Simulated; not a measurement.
# In2RbBi4, r2SCAN: a self-consistent calculation at fixed positions

Program: an electronic-structure code (development build), plane waves with its own PAW datasets. The cell is a known structure type with other elements put in, at an estimated volume. It was generated, and needn't be a real material.

## Input

Lengths are in Å, energies in eV and positions fractional. Keys for the starting density, mixing and convergence are left out.

```yaml
crystal:
  lattice:
    - [0.0, 6.456924, 0.0]
    - [6.456924, 0.0, 0.0]
    - [3.228462, 3.228462, -6.454814]
  atoms:
    - { symbol: In, position: [0.5, 0.5, 0.0] }
    - { symbol: In, position: [0.75, 0.25, 0.5] }
    - { symbol: Rb, position: [0.0, 0.0, 0.0] }
    - { symbol: Bi, position: [0.375, 0.375, 0.75] }
    - { symbol: Bi, position: [0.625, 0.125, 0.25] }
    - { symbol: Bi, position: [0.875, 0.875, 0.75] }
    - { symbol: Bi, position: [0.125, 0.625, 0.25] }
kpoints:
  mp_grid: { grid: [3, 3, 3], shift: [0.0, 0.0, 0.5] }
magnetization:
  spin_polarized: false
scf:
  occupations: { method: gaussian, width: 0.0258 }
  lower_state_search: "off"
hamiltonian:
  pseudopotentials: { kind: paw }
  xc: r2scan
basis:
  ecutwfc: 500
```

## Result

- Free energy: -64139.5829 eV per cell, -9162.7976 eV per atom (its zero depends on the PAW datasets)
- Energy extrapolated to zero smearing: -64139.5798 eV per cell
- Valence electrons: 95
- k-points at the start of the run: 6
- Spin: not polarised

Electrons near each atom are the smooth valence density's integral over a sphere (radii in Å: In 1.40, Rb 1.40, Bi 1.40). The spheres may overlap, only waves up to 11 Å⁻¹ are summed, and the values aren't ionic charges.

| Atom | Electrons |
|---|---|
| In 1 | 11.58 |
| In 2 | 11.58 |
| Rb 3 | 7.75 |
| Bi 4 | 12.92 |
| Bi 5 | 12.92 |
| Bi 6 | 12.92 |
| Bi 7 | 12.92 |

Long-wave Fourier components of the smooth valence density, as its integral over the cell times exp(-iG·r), in electrons:

| h k l | d, Å | Re | Im |
|---|---|---|---|
| 0 0 1 | 6.455 | 7.21 | 0.00 |
| 0 1 0 | 5.775 | -4.03 | -10.9 |
| 0 1 1 | 5.775 | -4.03 | 10.9 |
| 1 0 0 | 5.775 | -4.03 | 10.9 |
| 1 0 1 | 5.775 | -4.03 | -10.9 |
| 1 1 1 | 4.566 | 6.03 | 0.00 |
| 1 -1 0 | 4.566 | 6.03 | 0.00 |
| 1 1 0 | 3.728 | 23.0 | 38.6 |
| 1 1 2 | 3.728 | 23.0 | -38.6 |
| 1 -1 1 | 3.728 | 23.0 | 38.6 |
| 1 -1 -1 | 3.728 | 23.0 | -38.6 |
| 0 1 2 | 3.581 | -3.71 | -8.68 |
| 0 1 -1 | 3.581 | -3.71 | 8.68 |
| 1 0 2 | 3.581 | -3.71 | 8.68 |

This state isn't known to be the ground state.
